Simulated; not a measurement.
# CmO, PBE0: a self-consistent calculation at fixed positions

Program: an electronic-structure code (development build), plane waves with its own PAW datasets. The cell matches entry 1528054 of the Crystallography Open Database, at 1.004 times its volume per atom.

## Input

Lengths are in Å, energies in eV and positions fractional. Keys for the starting density, mixing and convergence are left out.

```yaml
crystal:
  lattice:
    - [0.0, 2.548471, 2.548471]
    - [2.548471, 0.0, 2.548471]
    - [2.548471, 2.548471, 0.0]
  atoms:
    - { symbol: Cm, position: [0.0, 0.0, 0.0], spin: 7.0 }
    - { symbol: O, position: [0.5, 0.5, 0.5], spin: 0.0 }
kpoints:
  mp_grid: { grid: [4, 4, 4], shift: [0, 0, 0] }
magnetization:
  spin_polarized: true
scf:
  occupations: { method: fermi_dirac }
  lower_state_search: full
hamiltonian:
  pseudopotentials: { kind: paw }
  xc: pbe0
basis:
  ecutwfc: 420
```

## Result

The hybrid ran on the mesh above. Its free energy and density were then corrected to a 6×6×6 mesh, by adding the change that a PBE run showed between the two meshes.

- Free energy: -16757.7867 eV per cell, -8378.8934 eV per atom (its zero depends on the PAW datasets)
- Valence electrons: 24
- Spin: collinear
- Total spin moment of the cell: about 7.3 μB

Electrons near each atom are the smooth valence density's integral over a sphere (radii in Å: Cm 1.40, O 0.95). The spheres may overlap, only waves up to 11 Å⁻¹ are summed, and the values aren't ionic charges. The spin moments are the program's own, from other spheres that don't overlap.

| Atom | Electrons | Spin moment, μB |
|---|---|---|
| Cm 1 | 15.36 | 6.61 |
| O 2 | 5.65 | -0.01 |

Long-wave Fourier components of the smooth valence density, as its integral over the cell times exp(-iG·r), in electrons:

| h k l | d, Å | Re | Im |
|---|---|---|---|
| 0 0 1 | 2.943 | 4.93 | 0.00 |
| 0 1 0 | 2.943 | 4.93 | 0.00 |
| 1 0 0 | 2.943 | 4.93 | 0.00 |
| 1 1 1 | 2.943 | 4.93 | 0.00 |
| 0 1 1 | 2.549 | 11.9 | 0.00 |
| 1 0 1 | 2.549 | 11.9 | 0.00 |
| 1 1 0 | 2.549 | 11.9 | 0.00 |
| 0 1 -1 | 1.802 | 6.98 | 0.00 |
| 1 0 -1 | 1.802 | 6.97 | 0.00 |
| 1 1 2 | 1.802 | 6.98 | 0.00 |
| 1 2 1 | 1.802 | 6.97 | 0.00 |
| 1 -1 0 | 1.802 | 6.98 | 0.00 |
| 2 1 1 | 1.802 | 6.98 | 0.00 |
| 0 1 2 | 1.537 | 1.12 | 0.00 |

This state isn't known to be the ground state. An open f shell has many self-consistent states, and a run often ends in a higher one.
